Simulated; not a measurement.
# Mg3Tm3Ga3, PBE: a self-consistent calculation at fixed positions

Program: an electronic-structure code (development build), plane waves with its own PAW datasets. The cell is disordered. It was generated, and needn't be a real material.

## Input

Lengths are in Å, energies in eV and positions fractional. Keys for the starting density, mixing and convergence are left out.

```yaml
crystal:
  lattice:
    - [4.564793, 0.013283, 1.482615]
    - [2.37762, 7.06669, 0.0989]
    - [-4.005028, -0.167332, 4.952723]
  atoms:
    - { symbol: Mg, position: [0.212651, 0.958649, 0.261643] }
    - { symbol: Mg, position: [0.994528, 0.279956, 0.571763] }
    - { symbol: Mg, position: [0.881148, 0.705274, 0.180603] }
    - { symbol: Tm, position: [0.812432, 0.297188, 0.010446] }
    - { symbol: Tm, position: [0.944953, 0.694561, 0.66747] }
    - { symbol: Tm, position: [0.402952, 0.981275, 0.872937] }
    - { symbol: Ga, position: [0.649483, 0.07875, 0.577275] }
    - { symbol: Ga, position: [0.444685, 0.276254, 0.268466] }
    - { symbol: Ga, position: [0.47075, 0.598509, 0.259294] }
kpoints:
  mp_grid: { grid: [4, 3, 3], shift: [0.0, 0.5, 0.5] }
magnetization:
  spin_polarized: false
scf:
  occupations: { method: fermi_dirac }
  lower_state_search: "off"
hamiltonian:
  pseudopotentials: { kind: paw }
  xc: pbe
basis:
  ecutwfc: 420
```

## Result

- Free energy: -55853.8138 eV per cell, -6205.9793 eV per atom (its zero depends on the PAW datasets)
- Energy extrapolated to zero smearing: -55853.2694 eV per cell
- Valence electrons: 138
- k-points at the start of the run: 19
- Spin: not polarised

Electrons near each atom are the smooth valence density's integral over a sphere (radii in Å: Mg 1.40, Tm 1.40, Ga 1.40). The spheres may overlap, only waves up to 11 Å⁻¹ are summed, and the values aren't ionic charges.

| Atom | Electrons |
|---|---|
| Mg 1 | 9.18 |
| Mg 2 | 9.10 |
| Mg 3 | 9.15 |
| Tm 4 | 20.98 |
| Tm 5 | 20.91 |
| Tm 6 | 20.99 |
| Ga 7 | 12.24 |
| Ga 8 | 12.22 |
| Ga 9 | 12.19 |

Long-wave Fourier components of the smooth valence density, as its integral over the cell times exp(-iG·r), in electrons:

| h k l | d, Å | Re | Im |
|---|---|---|---|
| 0 1 0 | 7.040 | 11.0 | -6.35 |
| 0 0 1 | 5.909 | 7.27 | 0.10 |
| 0 1 -1 | 4.812 | 10.4 | -26.7 |
| 1 0 0 | 4.333 | -1.48 | 13.9 |
| 0 1 1 | 4.285 | -4.21 | 7.27 |
| 1 1 -1 | 4.256 | 12.5 | -0.46 |
| 1 1 0 | 4.200 | -9.42 | -4.34 |
| 1 0 -1 | 4.173 | -0.33 | -15.3 |
| 0 2 0 | 3.520 | -18.3 | -9.35 |
| 1 -1 0 | 3.330 | -27.0 | -27.1 |
| 1 2 -1 | 3.273 | -28.0 | -0.11 |
| 0 2 -1 | 3.193 | -0.66 | 13.7 |
| 1 -1 -1 | 3.163 | -16.8 | 20.2 |
| 1 2 0 | 3.155 | -28.2 | -27.8 |

This state isn't known to be the ground state.
